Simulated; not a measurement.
# LiPb, r2SCAN: a self-consistent calculation at fixed positions

Program: an electronic-structure code (development build), plane waves with its own PAW datasets. The cell is a crystal's, with a point defect. It was generated, and needn't be a real material.

## Input

Lengths are in Å, energies in eV and positions fractional. Keys for the starting density, mixing and convergence are left out.

```yaml
crystal:
  lattice:
    - [3.533757, 0.000831, 0.002931]
    - [0.000831, 3.530845, -0.001191]
    - [0.002931, -0.001191, 3.527894]
  atoms:
    - { symbol: Li, position: [0.960214, 0.008934, 0.041374] }
    - { symbol: Pb, position: [0.528329, 0.444999, 0.505303] }
kpoints:
  mp_grid: { grid: [5, 5, 5], shift: [0.5, 0.0, 0.0] }
magnetization:
  spin_polarized: false
scf:
  occupations: { method: fermi_dirac }
  lower_state_search: "off"
hamiltonian:
  pseudopotentials: { kind: paw }
  xc: r2scan
basis:
  ecutwfc: 500
```

## Result

- Free energy: -12126.5222 eV per cell, -6063.2611 eV per atom (its zero depends on the PAW datasets)
- Energy extrapolated to zero smearing: -12126.5142 eV per cell
- Valence electrons: 17
- k-points at the start of the run: 63
- Spin: not polarised

Electrons near each atom are the smooth valence density's integral over a sphere (radii in Å: Li 1.40, Pb 1.40). The spheres may overlap, only waves up to 11 Å⁻¹ are summed, and the values aren't ionic charges.

| Atom | Electrons |
|---|---|
| Li 1 | 2.65 |
| Pb 2 | 12.06 |

Long-wave Fourier components of the smooth valence density, as its integral over the cell times exp(-iG·r), in electrons:

| h k l | d, Å | Re | Im |
|---|---|---|---|
| 1 0 0 | 3.534 | -6.64 | 2.05 |
| 0 1 0 | 3.531 | -6.25 | -3.09 |
| 0 0 1 | 3.528 | -6.82 | -0.23 |
| 1 0 1 | 2.499 | 7.50 | -1.27 |
| 1 1 0 | 2.498 | 7.52 | 1.32 |
| 1 -1 0 | 2.497 | 6.73 | -2.48 |
| 0 1 -1 | 2.497 | 7.16 | 2.54 |
| 0 1 1 | 2.495 | 7.23 | 1.32 |
| 1 0 -1 | 2.495 | 7.33 | -0.05 |
| 1 -1 1 | 2.040 | -2.22 | 2.39 |
| 1 1 1 | 2.039 | -2.84 | -0.69 |
| 1 1 -1 | 2.038 | -2.94 | -0.21 |
| 1 -1 -1 | 2.037 | -2.59 | 2.86 |
| 2 0 0 | 1.767 | 4.38 | -0.51 |

This state isn't known to be the ground state.
